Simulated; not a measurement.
# Ge2YbTi2, PBE: a self-consistent calculation at fixed positions

Program: an electronic-structure code (development build), plane waves with its own PAW datasets. The cell is a known structure type with other elements put in, at an estimated volume. It was generated, and needn't be a real material.

## Input

Lengths are in Å, energies in eV and positions fractional. Keys for the starting density, mixing and convergence are left out.

```yaml
crystal:
  lattice:
    - [0.0, 4.18929327, 0.0]
    - [4.18929327, 0.0, 0.0]
    - [2.09464664, 2.09464664, -4.97268089]
  atoms:
    - { symbol: Ge, position: [0.375, 0.375, 0.25] }
    - { symbol: Ge, position: [0.625, 0.625, 0.75] }
    - { symbol: Yb, position: [0.0, 0.0, 0.0] }
    - { symbol: Ti, position: [0.75, 0.25, 0.5] }
    - { symbol: Ti, position: [0.25, 0.75, 0.5] }
kpoints:
  mp_grid: { grid: [5, 5, 4], shift: [0.0, 0.0, 0.5] }
magnetization:
  spin_polarized: true
scf:
  occupations: { method: fermi_dirac }
hamiltonian:
  pseudopotentials: { kind: paw }
  xc: pbe
basis:
  ecutwfc: 420
```

## Result

- Free energy: -27385.8439 eV per cell, -5477.1688 eV per atom (its zero depends on the PAW datasets)
- Energy extrapolated to zero smearing: -27385.7491 eV per cell
- Valence electrons: 76
- k-points at the start of the run: 30
- Spin: collinear, with every site's spin moment under 0.01 μB

Electrons near each atom are the smooth valence density's integral over a sphere (radii in Å: Ge 1.40, Yb 1.40, Ti 1.40). The spheres may overlap, only waves up to 11 Å⁻¹ are summed, and the values aren't ionic charges.

| Atom | Electrons |
|---|---|
| Ge 1 | 13.56 |
| Ge 2 | 13.56 |
| Yb 3 | 22.05 |
| Ti 4 | 11.35 |
| Ti 5 | 11.35 |

Long-wave Fourier components of the smooth valence density, as its integral over the cell times exp(-iG·r), in electrons:

| h k l | d, Å | Re | Im |
|---|---|---|---|
| 0 0 1 | 4.973 | 0.69 | 0.00 |
| 0 1 1 | 3.861 | 3.08 | 0.00 |
| 1 0 1 | 3.861 | 3.08 | 0.00 |
| 0 1 0 | 3.861 | 3.08 | 0.00 |
| 1 0 0 | 3.861 | 3.08 | 0.00 |
| 1 1 1 | 2.962 | 21.2 | 0.00 |
| 1 -1 0 | 2.962 | 21.2 | 0.00 |
| 0 1 2 | 2.600 | 27.6 | 0.00 |
| 1 0 2 | 2.600 | 27.6 | 0.00 |
| 0 1 -1 | 2.600 | 27.6 | 0.00 |
| 1 0 -1 | 2.600 | 27.6 | 0.00 |
| 1 1 2 | 2.545 | 27.3 | 0.00 |
| 1 1 0 | 2.545 | 27.3 | 0.00 |
| 1 -1 1 | 2.545 | 27.3 | 0.00 |

This state isn't known to be the ground state.
